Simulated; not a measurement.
# CuEr, a composed functional: a self-consistent calculation at fixed positions

Program: an electronic-structure code (development build), plane waves with its own PAW datasets. The cell is a known structure type with other elements put in, at an estimated volume. It was generated, and needn't be a real material.

## Input

Lengths are in Å, energies in eV and positions fractional. Keys for the starting density, mixing and convergence are left out.

```yaml
crystal:
  lattice:
    - [3.37422, 0.0, 0.0]
    - [0.0, 3.37422, 0.0]
    - [0.0, 0.0, 3.37422]
  atoms:
    - { symbol: Cu, position: [0.0, 0.0, 0.0], spin: 1.0 }
    - { symbol: Er, position: [0.5, 0.5, 0.5], spin: 3.0 }
kpoints:
  mp_grid: { grid: [3, 3, 3], shift: [0, 0, 0] }
magnetization:
  spin_polarized: true
scf:
  occupations: { method: fermi_dirac }
hamiltonian:
  pseudopotentials: { kind: paw }
  xc:
    exchange: pbe
    correlation: pbe
    exx: [{ coeff: 0.353, omega: 0.411 }, { coeff: 0.102 }]
basis:
  ecutwfc: 420
```

## Result

The hybrid ran on the mesh above. Its free energy and density were then corrected to a 5×5×5 mesh, by adding the change that a PBE run showed between the two meshes.

- Free energy: -18711.1348 eV per cell, -9355.5674 eV per atom (its zero depends on the PAW datasets)
- Valence electrons: 41
- Spin: collinear
- Total spin moment of the cell: about 3.0 μB

Electrons near each atom are the smooth valence density's integral over a sphere (radii in Å: Cu 1.40, Er 1.40). The spheres may overlap, only waves up to 11 Å⁻¹ are summed, and the values aren't ionic charges. The spin moments are the program's own, from other spheres that don't overlap.

| Atom | Electrons | Spin moment, μB |
|---|---|---|
| Cu 1 | 18.62 | 0.10 |
| Er 2 | 19.87 | 3.17 |

Long-wave Fourier components of the smooth valence density, as its integral over the cell times exp(-iG·r), in electrons:

| h k l | d, Å | Re | Im |
|---|---|---|---|
| 0 0 1 | 3.374 | 0.02 | 0.00 |
| 0 1 0 | 3.374 | 0.02 | 0.00 |
| 1 0 0 | 3.374 | 0.02 | 0.00 |
| 0 1 1 | 2.386 | 25.0 | 0.00 |
| 0 1 -1 | 2.386 | 25.0 | 0.00 |
| 1 0 1 | 2.386 | 25.0 | 0.00 |
| 1 0 -1 | 2.386 | 25.0 | 0.00 |
| 1 1 0 | 2.386 | 25.0 | 0.00 |
| 1 -1 0 | 2.386 | 25.0 | 0.00 |
| 1 1 1 | 1.948 | 1.27 | 0.00 |
| 1 1 -1 | 1.948 | 1.27 | 0.00 |
| 1 -1 1 | 1.948 | 1.27 | 0.00 |
| 1 -1 -1 | 1.948 | 1.27 | 0.00 |
| 0 0 2 | 1.687 | 17.8 | 0.00 |

A later search on this cell and these settings reached a lower state, so the state above isn't the ground state. An open f shell has many self-consistent states, and a run often ends in a higher one.
